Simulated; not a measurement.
# PdI2Cs2Br4, PBE: a self-consistent calculation at fixed positions

Program: an electronic-structure code (development build), plane waves with its own PAW datasets. The cell is strained, with displaced atoms. It was generated, and needn't be a real material.

## Input

Lengths are in Å, energies in eV and positions fractional. Keys for the starting density, mixing and convergence are left out.

```yaml
crystal:
  lattice:
    - [-4.243107, 4.240068, 4.684402]
    - [4.256399, -4.249763, 4.705882]
    - [4.254982, 4.261638, -4.693462]
  atoms:
    - { symbol: Pd, position: [0.998646, 0.007483, 0.999987] }
    - { symbol: I, position: [0.366847, 0.347586, 0.992753] }
    - { symbol: I, position: [0.645521, 0.634901, 0.992928] }
    - { symbol: Cs, position: [0.732495, 0.228749, 0.484691] }
    - { symbol: Cs, position: [0.235519, 0.725106, 0.483454] }
    - { symbol: Br, position: [0.194523, 0.208504, 0.430896] }
    - { symbol: Br, position: [0.214558, 0.817445, 0.031503] }
    - { symbol: Br, position: [0.805589, 0.802089, 0.606212] }
    - { symbol: Br, position: [0.791365, 0.192887, 0.002921] }
kpoints:
  mp_grid: { grid: [3, 3, 3], shift: [0.5, 0.0, 0.5] }
magnetization:
  spin_polarized: false
scf:
  occupations: { method: fermi_dirac }
  lower_state_search: "off"
hamiltonian:
  pseudopotentials: { kind: paw }
  xc: pbe
basis:
  ecutwfc: 420
```

## Result

- Free energy: -44481.2137 eV per cell, -4942.3571 eV per atom (its zero depends on the PAW datasets)
- Energy extrapolated to zero smearing: -44481.2131 eV per cell
- Valence electrons: 98
- k-points at the start of the run: 14
- Spin: not polarised

Electrons near each atom are the smooth valence density's integral over a sphere (radii in Å: Pd 1.40, I 1.40, Cs 1.40, Br 1.40). The spheres may overlap, only waves up to 11 Å⁻¹ are summed, and the values aren't ionic charges.

| Atom | Electrons |
|---|---|
| Pd 1 | 17.35 |
| I 2 | 15.05 |
| I 3 | 15.05 |
| Cs 4 | 6.68 |
| Cs 5 | 6.68 |
| Br 6 | 6.05 |
| Br 7 | 6.11 |
| Br 8 | 6.13 |
| Br 9 | 6.15 |

Long-wave Fourier components of the smooth valence density, as its integral over the cell times exp(-iG·r), in electrons:

| h k l | d, Å | Re | Im |
|---|---|---|---|
| 0 1 0 | 6.315 | 5.37 | -2.05 |
| 0 1 -1 | 6.309 | 4.16 | -0.39 |
| 1 0 -1 | 6.297 | 3.39 | 2.35 |
| 1 0 0 | 6.296 | 3.72 | 0.78 |
| 0 0 1 | 6.023 | 33.7 | -0.10 |
| 1 -1 0 | 6.007 | 34.1 | -1.02 |
| 1 1 -1 | 4.695 | 17.9 | -0.65 |
| 1 -1 -1 | 4.256 | 34.5 | -6.19 |
| 1 -1 1 | 4.251 | 34.2 | 1.45 |
| 0 2 -1 | 3.705 | 17.8 | 0.12 |
| 1 1 0 | 3.704 | 18.0 | 1.29 |
| 1 1 -2 | 3.702 | 17.7 | 0.10 |
| 2 0 -1 | 3.693 | 18.5 | 2.02 |
| 0 1 1 | 3.532 | -3.18 | -1.62 |

This state isn't known to be the ground state.
